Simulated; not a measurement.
# As8V6, r2SCAN +U: a self-consistent calculation at fixed positions

Program: an electronic-structure code (development build), plane waves with its own PAW datasets. The cell is a known structure type with other elements put in, at an estimated volume. It was generated, and needn't be a real material.

## Input

Lengths are in Å, energies in eV and positions fractional. Keys for the starting density, mixing and convergence are left out.

```yaml
crystal:
  lattice:
    - [-3.879443, 3.879443, 3.879443]
    - [3.879443, -3.879443, 3.879443]
    - [3.879443, 3.879443, -3.879443]
  atoms:
    - { symbol: As, position: [0.166, 0.166, 0.166] }
    - { symbol: As, position: [0.834, 0.5, 0.0] }
    - { symbol: As, position: [0.5, 0.0, 0.334] }
    - { symbol: As, position: [0.0, 0.834, 0.5] }
    - { symbol: As, position: [0.334, 0.5, 0.0] }
    - { symbol: As, position: [0.666, 0.666, 0.666] }
    - { symbol: As, position: [0.0, 0.334, 0.5] }
    - { symbol: As, position: [0.5, 0.0, 0.834] }
    - { symbol: V, position: [0.25, 0.625, 0.375] }
    - { symbol: V, position: [0.375, 0.25, 0.625] }
    - { symbol: V, position: [0.75, 0.875, 0.125] }
    - { symbol: V, position: [0.125, 0.75, 0.875] }
    - { symbol: V, position: [0.625, 0.375, 0.25] }
    - { symbol: V, position: [0.875, 0.125, 0.75] }
kpoints:
  mp_grid: { grid: [4, 4, 4], shift: [0.5, 0.5, 0.5] }
magnetization:
  spin_polarized: false
scf:
  occupations: { method: fermi_dirac }
  lower_state_search: "off"
hamiltonian:
  pseudopotentials: { kind: paw }
  xc: r2scan
  hubbard:
    projectors: all-electron-ortho-atomic
    sites: [{ species: V, l: d, u: 6.16, j: 0.95 }]
basis:
  ecutwfc: 500
```

## Result

- Free energy: -56385.3932 eV per cell, -4027.5281 eV per atom (its zero depends on the PAW datasets)
- Energy extrapolated to zero smearing: -56385.1647 eV per cell
- Valence electrons: 198
- k-points at the start of the run: 6
- Spin: not polarised

Electrons near each atom are the smooth valence density's integral over a sphere (radii in Å: As 1.40, V 1.40). The spheres may overlap, only waves up to 11 Å⁻¹ are summed, and the values aren't ionic charges.

| Atom | Electrons |
|---|---|
| As 1 | 14.26 |
| As 2 | 14.26 |
| As 3 | 14.26 |
| As 4 | 14.26 |
| As 5 | 14.26 |
| As 6 | 14.26 |
| As 7 | 14.26 |
| As 8 | 14.26 |
| V 9 | 12.05 |
| V 10 | 12.05 |
| V 11 | 12.05 |
| V 12 | 12.05 |
| V 13 | 12.05 |
| V 14 | 12.05 |

Eigenvalues of the Hubbard occupation matrices (for one spin):

- V 9 3d: 0.07 0.15 0.54 0.58 0.58
- V 10 3d: 0.07 0.15 0.54 0.58 0.58
- V 11 3d: 0.07 0.15 0.54 0.58 0.58
- V 12 3d: 0.07 0.15 0.54 0.58 0.58
- V 13 3d: 0.07 0.15 0.54 0.58 0.58
- V 14 3d: 0.07 0.15 0.54 0.58 0.58

Long-wave Fourier components of the smooth valence density, as its integral over the cell times exp(-iG·r), in electrons:

| h k l | d, Å | Re | Im |
|---|---|---|---|
| 0 1 1 | 3.168 | -13.9 | 6.26 |
| 0 1 -2 | 3.168 | -13.9 | 6.26 |
| 1 0 1 | 3.168 | -13.9 | 6.26 |
| 1 0 -2 | 3.168 | 13.9 | -6.26 |
| 1 -2 0 | 3.168 | -13.9 | 6.26 |
| 1 -2 1 | 3.168 | 13.9 | -6.26 |
| 2 -1 0 | 3.168 | 13.9 | 6.26 |
| 2 -1 -1 | 3.168 | 13.9 | 6.26 |
| 0 2 -1 | 3.168 | 13.9 | 6.26 |
| 1 1 0 | 3.168 | -13.9 | 6.26 |
| 1 1 -2 | 3.168 | 13.9 | -6.26 |
| 2 0 -1 | 3.168 | -13.9 | -6.26 |
| 0 0 2 | 2.743 | 3.70 | 0.00 |
| 0 2 0 | 2.743 | 3.70 | 0.00 |

A later search on this cell and these settings reached a state 161 meV per atom lower, so the state above isn't the ground state.
